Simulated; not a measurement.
# Ir9Ce3, LDA: a self-consistent calculation at fixed positions

Program: an electronic-structure code (development build), plane waves with its own PAW datasets. The cell is strained, with displaced atoms. It was generated, and needn't be a real material.

## Input

Lengths are in Å, energies in eV and positions fractional. Keys for the starting density, mixing and convergence are left out.

```yaml
crystal:
  lattice:
    - [2.391449, 4.547107, 0.022291]
    - [-2.78111, 4.772079, 0.142706]
    - [-0.06906, -2.949007, 8.902977]
  atoms:
    - { symbol: Ir, position: [0.597303, 0.061289, 0.248639] }
    - { symbol: Ir, position: [0.600167, 0.567628, 0.232674] }
    - { symbol: Ir, position: [0.102429, 0.55485, 0.241213] }
    - { symbol: Ir, position: [0.436616, 0.900412, 0.742463] }
    - { symbol: Ir, position: [0.91591, 0.414846, 0.740937] }
    - { symbol: Ir, position: [0.401521, 0.449282, 0.747231] }
    - { symbol: Ir, position: [0.317069, 0.346016, 0.991618] }
    - { symbol: Ir, position: [0.698915, 0.660585, 0.99412] }
    - { symbol: Ce, position: [0.144594, 0.140232, 0.417664] }
    - { symbol: Ce, position: [0.881943, 0.865767, 0.588215] }
    - { symbol: Ce, position: [0.019613, 0.981704, 0.002233] }
    - { symbol: Ir, position: [0.475605, 0.492388, 0.506704] }
kpoints:
  mp_grid: { grid: [4, 4, 2], shift: [0.0, 0.5, 0.5] }
magnetization:
  spin_polarized: false
scf:
  occupations: { method: cold, width: 0.0171 }
  lower_state_search: "off"
hamiltonian:
  pseudopotentials: { kind: paw }
  xc: lda
basis:
  ecutwfc: 420
```

## Result

- Free energy: -124168.1755 eV per cell, -10347.3480 eV per atom (its zero depends on the PAW datasets)
- Energy extrapolated to zero smearing: -124168.1753 eV per cell
- Valence electrons: 189
- k-points at the start of the run: 16
- Spin: not polarised

Electrons near each atom are the smooth valence density's integral over a sphere (radii in Å: Ir 1.40, Ce 1.40). The spheres may overlap, only waves up to 11 Å⁻¹ are summed, and the values aren't ionic charges.

| Atom | Electrons |
|---|---|
| Ir 1 | 16.09 |
| Ir 2 | 16.12 |
| Ir 3 | 16.31 |
| Ir 4 | 16.21 |
| Ir 5 | 16.34 |
| Ir 6 | 16.31 |
| Ir 7 | 16.09 |
| Ir 8 | 16.15 |
| Ce 9 | 9.45 |
| Ce 10 | 9.56 |
| Ce 11 | 9.37 |
| Ir 12 | 16.20 |

Long-wave Fourier components of the smooth valence density, as its integral over the cell times exp(-iG·r), in electrons:

| h k l | d, Å | Re | Im |
|---|---|---|---|
| 0 0 1 | 8.947 | 9.05 | 2.36 |
| 0 1 0 | 4.652 | -36.2 | 2.23 |
| 1 1 -1 | 4.552 | -33.3 | -4.26 |
| 0 0 2 | 4.474 | -24.4 | -6.99 |
| 1 1 0 | 4.434 | -9.87 | 2.32 |
| 0 1 -1 | 4.342 | -6.13 | 4.99 |
| 1 0 0 | 4.284 | -27.1 | -1.96 |
| 1 0 -1 | 4.169 | -6.44 | 3.85 |
| 0 1 1 | 3.941 | -1.00 | 0.73 |
| 1 1 -2 | 3.763 | 7.70 | 7.06 |
| 1 0 1 | 3.618 | 9.22 | 1.57 |
| 1 1 1 | 3.570 | -3.18 | 1.55 |
| 0 1 -2 | 3.433 | -2.14 | -4.55 |
| 1 0 -2 | 3.418 | 0.74 | -4.10 |

This state isn't known to be the ground state.
